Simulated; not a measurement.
# Lu2Si2O6S, PBE: a self-consistent calculation at fixed positions

Program: an electronic-structure code (development build), plane waves with its own PAW datasets. The cell is a crystal's, with a point defect. It was generated, and needn't be a real material.

## Input

Lengths are in Å, energies in eV and positions fractional. Keys for the starting density, mixing and convergence are left out.

```yaml
crystal:
  lattice:
    - [3.56802, 4.543599, 0.133133]
    - [3.464114, -4.464073, -0.137968]
    - [1.021124, -0.129902, -4.939939]
  atoms:
    - { symbol: Lu, position: [0.281991, 0.670645, 0.004373] }
    - { symbol: Lu, position: [0.70334, 0.299618, 0.98602] }
    - { symbol: Si, position: [0.216304, 0.229066, 0.571539] }
    - { symbol: Si, position: [0.789254, 0.784173, 0.412859] }
    - { symbol: O, position: [0.007251, 0.010187, 0.500601] }
    - { symbol: O, position: [0.395578, 0.392788, 0.243357] }
    - { symbol: O, position: [0.627319, 0.622693, 0.695499] }
    - { symbol: O, position: [0.394083, 0.068957, 0.785017] }
    - { symbol: O, position: [0.929375, 0.610102, 0.227584] }
    - { symbol: S, position: [0.589074, 0.890654, 0.235476] }
    - { symbol: O, position: [0.08978, 0.367375, 0.784966] }
kpoints:
  mp_grid: { grid: [3, 4, 4], shift: [0.0, 0.0, 0.0] }
magnetization:
  spin_polarized: false
scf:
  occupations: { method: fermi_dirac }
  lower_state_search: "off"
hamiltonian:
  pseudopotentials: { kind: paw }
  xc: pbe
basis:
  ecutwfc: 420
```

## Result

- Free energy: -35054.3648 eV per cell, -3186.7604 eV per atom (its zero depends on the PAW datasets)
- Energy extrapolated to zero smearing: -35054.3648 eV per cell
- Valence electrons: 100
- k-points at the start of the run: 26
- Spin: not polarised

Electrons near each atom are the smooth valence density's integral over a sphere (radii in Å: Lu 1.40, Si 1.40, O 0.95, S 1.32). The spheres may overlap, only waves up to 11 Å⁻¹ are summed, and the values aren't ionic charges.

| Atom | Electrons |
|---|---|
| Lu 1 | 23.15 |
| Lu 2 | 22.95 |
| Si 3 | 5.72 |
| Si 4 | 6.54 |
| O 5 | 5.92 |
| O 6 | 5.75 |
| O 7 | 5.82 |
| O 8 | 5.72 |
| O 9 | 5.76 |
| S 10 | 6.21 |
| O 11 | 5.81 |

Long-wave Fourier components of the smooth valence density, as its integral over the cell times exp(-iG·r), in electrons:

| h k l | d, Å | Re | Im |
|---|---|---|---|
| 1 0 0 | 5.559 | -11.0 | -1.59 |
| 0 1 0 | 5.378 | -18.2 | -1.37 |
| 0 0 1 | 4.933 | 34.6 | 1.52 |
| 1 -1 0 | 4.497 | -19.3 | 1.20 |
| 0 1 1 | 4.049 | -11.3 | -0.63 |
| 1 0 1 | 3.950 | -11.0 | -3.31 |
| 1 0 -1 | 3.474 | -15.3 | -1.41 |
| 1 1 0 | 3.441 | 22.0 | 2.87 |
| 1 -1 -1 | 3.425 | -38.3 | 2.32 |
| 0 1 -1 | 3.327 | -25.9 | -5.28 |
| 1 -1 1 | 3.230 | -37.9 | -0.21 |
| 1 1 1 | 3.139 | 41.2 | 5.38 |
| 2 -1 0 | 2.784 | 24.3 | 2.10 |
| 2 0 0 | 2.779 | -18.3 | -1.89 |

This state isn't known to be the ground state.
